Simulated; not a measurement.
# BaSi2Ir2, r2SCAN: a self-consistent calculation at fixed positions

Program: an electronic-structure code (development build), plane waves with its own PAW datasets. The cell is a known structure type with other elements put in, then strained and with its atoms displaced. It was generated, and needn't be a real material.

## Input

Lengths are in Å, energies in eV and positions fractional. Keys for the starting density, mixing and convergence are left out.

```yaml
crystal:
  lattice:
    - [4.0e-05, 4.203352, -2.2e-05]
    - [4.203364, 4.0e-05, 4.0e-06]
    - [2.101697, 2.101724, -5.221967]
  atoms:
    - { symbol: Ba, position: [0.97911, 0.994421, 0.993038] }
    - { symbol: Si, position: [0.384303, 0.383169, 0.257725] }
    - { symbol: Si, position: [0.62896, 0.621286, 0.747384] }
    - { symbol: Ir, position: [0.749856, 0.25277, 0.490609] }
    - { symbol: Ir, position: [0.255029, 0.763624, 0.495444] }
kpoints:
  mp_grid: { grid: [5, 5, 4], shift: [0.0, 0.0, 0.0] }
magnetization:
  spin_polarized: false
scf:
  occupations: { method: tetrahedron }
  lower_state_search: "off"
hamiltonian:
  pseudopotentials: { kind: paw }
  xc: r2scan
basis:
  ecutwfc: 500
```

## Result

- Free energy: -31143.7722 eV per cell, -6228.7544 eV per atom (its zero depends on the PAW datasets)
- Valence electrons: 52
- k-points at the start of the run: 51
- Spin: not polarised

Electrons near each atom are the smooth valence density's integral over a sphere (radii in Å: Ba 1.40, Si 1.40, Ir 1.40). The spheres may overlap, only waves up to 11 Å⁻¹ are summed, and the values aren't ionic charges.

| Atom | Electrons |
|---|---|
| Ba 1 | 7.53 |
| Si 2 | 3.84 |
| Si 3 | 3.69 |
| Ir 4 | 16.15 |
| Ir 5 | 16.14 |

Long-wave Fourier components of the smooth valence density, as its integral over the cell times exp(-iG·r), in electrons:

| h k l | d, Å | Re | Im |
|---|---|---|---|
| 0 0 1 | 5.222 | -21.7 | -0.95 |
| 1 0 1 | 3.899 | 3.32 | 1.07 |
| 0 1 0 | 3.899 | 3.21 | 0.18 |
| 0 1 1 | 3.899 | 1.44 | 0.49 |
| 1 0 0 | 3.899 | 1.99 | 0.80 |
| 1 1 1 | 2.972 | -14.4 | 0.98 |
| 1 -1 0 | 2.972 | -14.3 | -0.47 |
| 1 0 2 | 2.681 | 2.90 | 0.44 |
| 0 1 -1 | 2.681 | 3.38 | 0.01 |
| 0 1 2 | 2.681 | 4.93 | 0.32 |
| 1 0 -1 | 2.681 | 3.75 | 0.20 |
| 0 0 2 | 2.611 | 17.9 | 1.75 |
| 1 1 2 | 2.583 | 19.0 | 0.98 |
| 1 1 0 | 2.583 | 19.3 | -0.72 |

This state isn't known to be the ground state.
